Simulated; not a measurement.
# Al2H6, r2SCAN: a self-consistent calculation at fixed positions

Program: an electronic-structure code (development build), plane waves with its own PAW datasets. The cell matches entry 4343802 of the Crystallography Open Database, at 0.988 times its volume per atom.

## Input

Lengths are in Å, energies in eV and positions fractional. Keys for the starting density, mixing and convergence are left out.

```yaml
crystal:
  lattice:
    - [2.206156, 3.821172, 0.0]
    - [-2.206156, 3.821172, 0.0]
    - [0.0, -2.547448, 3.908335]
  atoms:
    - { symbol: Al, position: [0.0, 0.0, 0.0] }
    - { symbol: Al, position: [0.5, 0.5, 0.5] }
    - { symbol: H, position: [0.878, 0.622, 0.75] }
    - { symbol: H, position: [0.25, 0.878, 0.75] }
    - { symbol: H, position: [0.622, 0.25, 0.75] }
    - { symbol: H, position: [0.122, 0.378, 0.25] }
    - { symbol: H, position: [0.75, 0.122, 0.25] }
    - { symbol: H, position: [0.378, 0.75, 0.25] }
kpoints:
  mp_grid: { grid: [5, 5, 5], shift: [0.0, 0.0, 0.0] }
magnetization:
  spin_polarized: false
scf:
  occupations: { method: tetrahedron }
  lower_state_search: "off"
hamiltonian:
  pseudopotentials: { kind: paw }
  xc: r2scan
basis:
  ecutwfc: 500
```

## Result

- Free energy: -1177.0428 eV per cell, -147.1304 eV per atom (its zero depends on the PAW datasets)
- Valence electrons: 12
- k-points at the start of the run: 19
- Spin: not polarised

Electrons near each atom are the smooth valence density's integral over a sphere (radii in Å: Al 1.40, H 0.66). The spheres may overlap, only waves up to 11 Å⁻¹ are summed, and the values aren't ionic charges.

| Atom | Electrons |
|---|---|
| Al 1 | 2.50 |
| Al 2 | 2.50 |
| H 3 | 0.76 |
| H 4 | 0.76 |
| H 5 | 0.76 |
| H 6 | 0.76 |
| H 7 | 0.76 |
| H 8 | 0.76 |

Long-wave Fourier components of the smooth valence density, as its integral over the cell times exp(-iG·r), in electrons:

| h k l | d, Å | Re | Im |
|---|---|---|---|
| 1 0 -1 | 3.201 | 1.76 | 0.00 |
| 0 1 -1 | 3.201 | 1.76 | 0.00 |
| 1 1 0 | 3.201 | 1.76 | 0.00 |
| 1 1 -2 | 2.326 | -0.51 | 0.00 |
| 1 0 1 | 2.326 | -0.51 | 0.00 |
| 0 1 1 | 2.326 | -0.51 | 0.00 |
| 1 -1 0 | 2.206 | -1.73 | 0.00 |
| 2 1 -1 | 2.206 | -1.73 | 0.00 |
| 1 2 -1 | 2.206 | -1.73 | 0.00 |
| 0 0 2 | 1.954 | -3.27 | 0.00 |
| 2 1 -2 | 1.921 | 2.39 | 0.00 |
| 1 -1 1 | 1.921 | 2.39 | 0.00 |
| 1 -1 -1 | 1.921 | -2.39 | 0.00 |
| 1 2 -2 | 1.921 | -2.39 | 0.00 |

This state isn't known to be the ground state.
